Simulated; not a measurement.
# Cl6Ti2Tl2, PBE: a self-consistent calculation at fixed positions

Program: an electronic-structure code (development build), plane waves with its own PAW datasets. The cell is a known structure type with other elements put in, then strained and with its atoms displaced. It was generated, and needn't be a real material.

## Input

Lengths are in Å, energies in eV and positions fractional. Keys for the starting density, mixing and convergence are left out.

```yaml
crystal:
  lattice:
    - [3.582975, 6.122993, 0.025712]
    - [-3.47279, 6.059377, 0.050173]
    - [-0.020311, 0.036378, 5.767932]
  atoms:
    - { symbol: Cl, position: [0.157766, 0.170104, 0.25661] }
    - { symbol: Cl, position: [0.81463, 0.321467, 0.732958] }
    - { symbol: Cl, position: [0.670968, 0.153713, 0.250295] }
    - { symbol: Cl, position: [0.828473, 0.854229, 0.766632] }
    - { symbol: Cl, position: [0.161745, 0.683031, 0.274788] }
    - { symbol: Cl, position: [0.31872, 0.830745, 0.760775] }
    - { symbol: Ti, position: [0.015902, 0.998538, 0.99909] }
    - { symbol: Ti, position: [0.030889, 0.981286, 0.502447] }
    - { symbol: Tl, position: [0.33632, 0.33888, 0.747963] }
    - { symbol: Tl, position: [0.673792, 0.678742, 0.248171] }
kpoints:
  mp_grid: { grid: [3, 3, 3], shift: [0.0, 0.0, 0.0] }
magnetization:
  spin_polarized: false
scf:
  occupations: { method: fermi_dirac }
  lower_state_search: "off"
hamiltonian:
  pseudopotentials: { kind: paw }
  xc: pbe
basis:
  ecutwfc: 420
```

## Result

- Free energy: -34376.4897 eV per cell, -3437.6490 eV per atom (its zero depends on the PAW datasets)
- Energy extrapolated to zero smearing: -34376.3265 eV per cell
- Valence electrons: 92
- k-points at the start of the run: 14
- Spin: not polarised

Electrons near each atom are the smooth valence density's integral over a sphere (radii in Å: Cl 1.28, Ti 1.40, Tl 1.40). The spheres may overlap, only waves up to 11 Å⁻¹ are summed, and the values aren't ionic charges.

| Atom | Electrons |
|---|---|
| Cl 1 | 6.29 |
| Cl 2 | 6.26 |
| Cl 3 | 6.23 |
| Cl 4 | 6.27 |
| Cl 5 | 6.33 |
| Cl 6 | 6.35 |
| Ti 7 | 11.10 |
| Ti 8 | 11.22 |
| Tl 9 | 11.09 |
| Tl 10 | 11.08 |

Long-wave Fourier components of the smooth valence density, as its integral over the cell times exp(-iG·r), in electrons:

| h k l | d, Å | Re | Im |
|---|---|---|---|
| 1 0 0 | 6.153 | 16.2 | -2.13 |
| 1 1 0 | 6.090 | 17.5 | 0.41 |
| 0 1 0 | 6.057 | 18.0 | 1.70 |
| 0 0 1 | 5.768 | -0.80 | 0.23 |
| 1 1 1 | 4.214 | -8.72 | 2.82 |
| 1 0 1 | 4.208 | 7.02 | 0.55 |
| 1 0 -1 | 4.208 | -8.00 | 2.49 |
| 0 1 1 | 4.203 | 9.10 | -0.77 |
| 1 1 -1 | 4.162 | 7.21 | -3.13 |
| 0 1 -1 | 4.151 | -7.04 | 0.54 |
| 2 1 0 | 3.547 | 23.2 | -5.65 |
| 1 -1 0 | 3.527 | 23.4 | -2.70 |
| 1 2 0 | 3.492 | 23.8 | -0.93 |
| 2 0 0 | 3.077 | -5.01 | -5.14 |

This state isn't known to be the ground state.
